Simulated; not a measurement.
# YGa2, PBEsol with spin-orbit coupling: a self-consistent calculation at fixed positions

Program: an electronic-structure code (development build), plane waves with its own PAW datasets. The cell is a known structure type with other elements put in, at an estimated volume. It was generated, and needn't be a real material.

## Input

Lengths are in Å, energies in eV and positions fractional. Keys for the starting density, mixing and convergence are left out.

```yaml
crystal:
  lattice:
    - [2.267622, 3.927632, 0.0]
    - [-2.267622, 3.927632, 0.0]
    - [0.0, 0.0, 3.743734]
  atoms:
    - { symbol: "Y", position: [0.0, 0.0, 0.0] }
    - { symbol: Ga, position: [0.3333, 0.3334, 0.5] }
    - { symbol: Ga, position: [0.6666, 0.6667, 0.5] }
kpoints:
  mp_grid: { grid: [5, 5, 5], shift: [0.0, 0.0, 0.5] }
magnetization:
  noncollinear: true
  spin_orbit: true
scf:
  occupations: { method: methfessel_paxton, width: 0.0168 }
hamiltonian:
  pseudopotentials: { kind: paw_fr }
  xc: pbesol
basis:
  ecutwfc: 420
```

## Result

- Free energy: -11284.1505 eV per cell, -3761.3835 eV per atom (its zero depends on the PAW datasets)
- Energy extrapolated to zero smearing: -11284.1505 eV per cell
- Valence electrons: 37
- k-points at the start of the run: 27
- Spin: spinor wavefunctions, with every site's spin moment under 0.01 μB

Electrons near each atom are the smooth valence density's integral over a sphere (radii in Å: Y 1.40, Ga 1.40). The spheres may overlap, only waves up to 11 Å⁻¹ are summed, and the values aren't ionic charges.

| Atom | Electrons |
|---|---|
| Y 1 | 8.90 |
| Ga 2 | 12.01 |
| Ga 3 | 12.01 |

Long-wave Fourier components of the smooth valence density, as its integral over the cell times exp(-iG·r), in electrons:

| h k l | d, Å | Re | Im |
|---|---|---|---|
| 0 1 0 | 3.928 | -3.55 | 0.00 |
| 1 0 0 | 3.928 | -3.55 | 0.00 |
| 1 1 0 | 3.928 | -3.54 | 0.00 |
| 0 0 1 | 3.744 | -13.7 | 0.00 |
| 0 1 1 | 2.710 | 13.1 | 0.00 |
| 0 1 -1 | 2.710 | 13.1 | 0.00 |
| 1 0 1 | 2.710 | 13.1 | 0.00 |
| 1 0 -1 | 2.710 | 13.1 | 0.00 |
| 1 1 1 | 2.710 | 13.1 | 0.00 |
| 1 1 -1 | 2.710 | 13.1 | 0.00 |
| 1 -1 0 | 2.268 | 18.7 | 0.01 |
| 1 2 0 | 2.268 | 18.7 | 0.00 |
| 2 1 0 | 2.268 | 18.7 | 0.00 |
| 0 2 0 | 1.964 | -3.96 | 0.00 |

This state isn't known to be the ground state.
